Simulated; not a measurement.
# Ga8H8Sr3, a composed functional: a self-consistent calculation at fixed positions

Program: an electronic-structure code (development build), plane waves with its own PAW datasets. The cell is a crystal's, with a point defect. It was generated, and needn't be a real material.

## Input

Lengths are in Å, energies in eV and positions fractional. Keys for the starting density, mixing and convergence are left out.

```yaml
crystal:
  lattice:
    - [4.484656, 0.011373, -4.736243]
    - [-4.453936, 7.634262, 0.010304]
    - [2.200241, 3.808063, 4.687687]
  atoms:
    - { symbol: Ga, position: [0.435862, 0.887172, 0.894536] }
    - { symbol: Ga, position: [0.435782, 0.381957, 0.900596] }
    - { symbol: Ga, position: [0.928732, 0.135789, 0.390627] }
    - { symbol: Ga, position: [0.942158, 0.636251, 0.402459] }
    - { symbol: Ga, position: [0.063907, 0.363801, 0.599941] }
    - { symbol: Ga, position: [0.070167, 0.872032, 0.606276] }
    - { symbol: Ga, position: [0.560949, 0.614806, 0.099832] }
    - { symbol: Ga, position: [0.567992, 0.118799, 0.100519] }
    - { symbol: H, position: [0.11087, 0.224556, 0.2194] }
    - { symbol: H, position: [0.107537, 0.714351, 0.224224] }
    - { symbol: H, position: [0.610162, 0.975231, 0.716731] }
    - { symbol: H, position: [0.614587, 0.467955, 0.722165] }
    - { symbol: H, position: [0.383117, 0.525155, 0.271849] }
    - { symbol: H, position: [0.382841, 0.024445, 0.276527] }
    - { symbol: H, position: [0.883291, 0.276278, 0.783552] }
    - { symbol: H, position: [0.88968, 0.778602, 0.780247] }
    - { symbol: Sr, position: [0.997992, 0.501833, 0.993156] }
    - { symbol: Sr, position: [0.500478, 0.750122, 0.492895] }
    - { symbol: Sr, position: [0.509401, 0.256219, 0.498217] }
kpoints:
  mp_grid: { grid: [3, 3, 3], shift: [0.0, 0.5, 0.5] }
magnetization:
  spin_polarized: false
scf:
  occupations: { method: cold, width: 0.045 }
  lower_state_search: "off"
hamiltonian:
  pseudopotentials: { kind: paw }
  xc: { exchange: r2scan, correlation: pbe }
basis:
  ecutwfc: 500
```

## Result

- Free energy: -41115.7635 eV per cell, -2163.9876 eV per atom (its zero depends on the PAW datasets)
- Energy extrapolated to zero smearing: -41115.7630 eV per cell
- Valence electrons: 142
- k-points at the start of the run: 14
- Spin: not polarised

Electrons near each atom are the smooth valence density's integral over a sphere (radii in Å: Ga 1.40, H 0.66, Sr 1.40). The spheres may overlap, only waves up to 11 Å⁻¹ are summed, and the values aren't ionic charges.

| Atom | Electrons |
|---|---|
| Ga 1 | 12.17 |
| Ga 2 | 12.18 |
| Ga 3 | 12.17 |
| Ga 4 | 12.19 |
| Ga 5 | 12.15 |
| Ga 6 | 12.14 |
| Ga 7 | 12.18 |
| Ga 8 | 12.17 |
| H 9 | 0.67 |
| H 10 | 0.68 |
| H 11 | 0.67 |
| H 12 | 0.69 |
| H 13 | 0.69 |
| H 14 | 0.66 |
| H 15 | 0.66 |
| H 16 | 0.67 |
| Sr 17 | 7.99 |
| Sr 18 | 7.98 |
| Sr 19 | 7.99 |

Long-wave Fourier components of the smooth valence density, as its integral over the cell times exp(-iG·r), in electrons:

| h k l | d, Å | Re | Im |
|---|---|---|---|
| 0 1 0 | 7.994 | -8.34 | -0.89 |
| 1 0 0 | 5.998 | -7.81 | 0.29 |
| 0 0 1 | 5.924 | -7.23 | 0.12 |
| 1 -1 0 | 5.588 | -8.65 | -0.03 |
| 0 1 1 | 5.513 | -7.65 | -0.10 |
| 1 -1 -1 | 5.124 | -7.62 | -0.20 |
| 1 0 -1 | 4.709 | -59.5 | -0.26 |
| 1 1 0 | 4.269 | -4.66 | 0.43 |
| 0 1 -1 | 4.249 | -5.64 | -0.65 |
| 1 -2 -1 | 4.004 | -6.07 | -0.04 |
| 0 2 0 | 3.997 | -6.03 | 0.40 |
| 1 0 1 | 3.849 | -26.4 | 0.27 |
| 1 -2 0 | 3.848 | -26.4 | -0.18 |
| 0 2 1 | 3.818 | -27.1 | 0.45 |

This state isn't known to be the ground state.
